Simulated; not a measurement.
# MnSi11C12, PBE: a self-consistent calculation at fixed positions

Program: an electronic-structure code (development build), plane waves with its own PAW datasets. The cell is a crystal's, with a point defect. It was generated, and needn't be a real material.

## Input

Lengths are in Å, energies in eV and positions fractional. Keys for the starting density, mixing and convergence are left out.

```yaml
crystal:
  lattice:
    - [0.0, 4.31702588, 4.31702588]
    - [4.31702588, 0.0, 4.31702588]
    - [6.47553883, 6.47553883, 0.0]
  atoms:
    - { symbol: Mn, position: [0.0, 0.0, 0.0], spin: 3.0 }
    - { symbol: Si, position: [0.0, 0.0, 0.333333333] }
    - { symbol: Si, position: [0.0, 0.0, 0.666666667] }
    - { symbol: Si, position: [0.0, 0.5, 0.0] }
    - { symbol: Si, position: [0.0, 0.5, 0.333333333] }
    - { symbol: Si, position: [0.0, 0.5, 0.666666667] }
    - { symbol: Si, position: [0.5, 0.0, 0.0] }
    - { symbol: Si, position: [0.5, 0.0, 0.333333333] }
    - { symbol: Si, position: [0.5, 0.0, 0.666666667] }
    - { symbol: Si, position: [0.5, 0.5, 0.0] }
    - { symbol: Si, position: [0.5, 0.5, 0.333333333] }
    - { symbol: Si, position: [0.5, 0.5, 0.666666667] }
    - { symbol: C, position: [0.130420004, 0.130420004, 0.086946669] }
    - { symbol: C, position: [0.125, 0.125, 0.416666667] }
    - { symbol: C, position: [0.130420004, 0.130420004, 0.739159993] }
    - { symbol: C, position: [0.130420004, 0.608739989, 0.086946669] }
    - { symbol: C, position: [0.125, 0.625, 0.416666667] }
    - { symbol: C, position: [0.125, 0.625, 0.75] }
    - { symbol: C, position: [0.608739989, 0.130420004, 0.086946669] }
    - { symbol: C, position: [0.625, 0.125, 0.416666667] }
    - { symbol: C, position: [0.625, 0.125, 0.75] }
    - { symbol: C, position: [0.625, 0.625, 0.083333333] }
    - { symbol: C, position: [0.625, 0.625, 0.416666667] }
    - { symbol: C, position: [0.625, 0.625, 0.75] }
kpoints:
  mp_grid: { grid: [4, 4, 3], shift: [0.5, 0.5, 0.0] }
magnetization:
  spin_polarized: true
scf:
  occupations: { method: fermi_dirac }
hamiltonian:
  pseudopotentials: { kind: paw }
  xc: pbe
basis:
  ecutwfc: 420
```

## Result

- Free energy: -13905.6930 eV per cell, -579.4039 eV per atom (its zero depends on the PAW datasets)
- Energy extrapolated to zero smearing: -13905.6521 eV per cell
- Valence electrons: 107
- k-points at the start of the run: 16
- Spin: collinear
- Total spin moment of the cell: about 3.0 μB

Electrons near each atom are the smooth valence density's integral over a sphere (radii in Å: Mn 1.40, Si 1.40, C 1.06). The spheres may overlap, only waves up to 11 Å⁻¹ are summed, and the values aren't ionic charges. The spin moments are the program's own, from other spheres that don't overlap.

| Atom | Electrons | Spin moment, μB |
|---|---|---|
| Mn 1 | 15.25 | 2.35 |
| Si 2 | 4.69 | 0.01 |
| Si 3 | 4.69 | 0.01 |
| Si 4 | 4.72 | 0.01 |
| Si 5 | 4.69 | 0.01 |
| Si 6 | 4.69 | 0.01 |
| Si 7 | 4.72 | 0.01 |
| Si 8 | 4.69 | 0.01 |
| Si 9 | 4.69 | 0.01 |
| Si 10 | 4.72 | 0.01 |
| Si 11 | 4.65 | 0.00 |
| Si 12 | 4.65 | 0.00 |
| C 13 | 4.27 | -0.04 |
| C 14 | 4.30 | 0.00 |
| C 15 | 4.28 | -0.03 |
| C 16 | 4.27 | -0.04 |
| C 17 | 4.31 | 0.00 |
| C 18 | 4.31 | 0.00 |
| C 19 | 4.27 | -0.04 |
| C 20 | 4.31 | 0.00 |
| C 21 | 4.31 | 0.00 |
| C 22 | 4.31 | 0.00 |
| C 23 | 4.31 | 0.00 |
| C 24 | 4.31 | 0.00 |

Long-wave Fourier components of the smooth valence density, as its integral over the cell times exp(-iG·r), in electrons:

| h k l | d, Å | Re | Im |
|---|---|---|---|
| 0 0 1 | 7.477 | 10.3 | -0.22 |
| 1 1 1 | 5.287 | 9.90 | 0.32 |
| 0 1 1 | 4.985 | 9.65 | -0.09 |
| 1 0 1 | 4.985 | 9.65 | -0.09 |
| 0 1 0 | 4.985 | 9.89 | -0.49 |
| 1 0 0 | 4.985 | 9.89 | -0.49 |
| 1 1 2 | 4.317 | 9.70 | 0.43 |
| 1 1 0 | 4.317 | 9.29 | 0.00 |
| 0 0 2 | 3.739 | 9.56 | -0.56 |
| 0 1 2 | 3.627 | 9.02 | -0.04 |
| 1 0 2 | 3.627 | 9.02 | -0.04 |
| 0 1 -1 | 3.627 | 9.54 | -0.19 |
| 1 0 -1 | 3.627 | 9.54 | -0.19 |
| 1 1 3 | 3.053 | 9.41 | 0.00 |

This state isn't known to be the ground state.
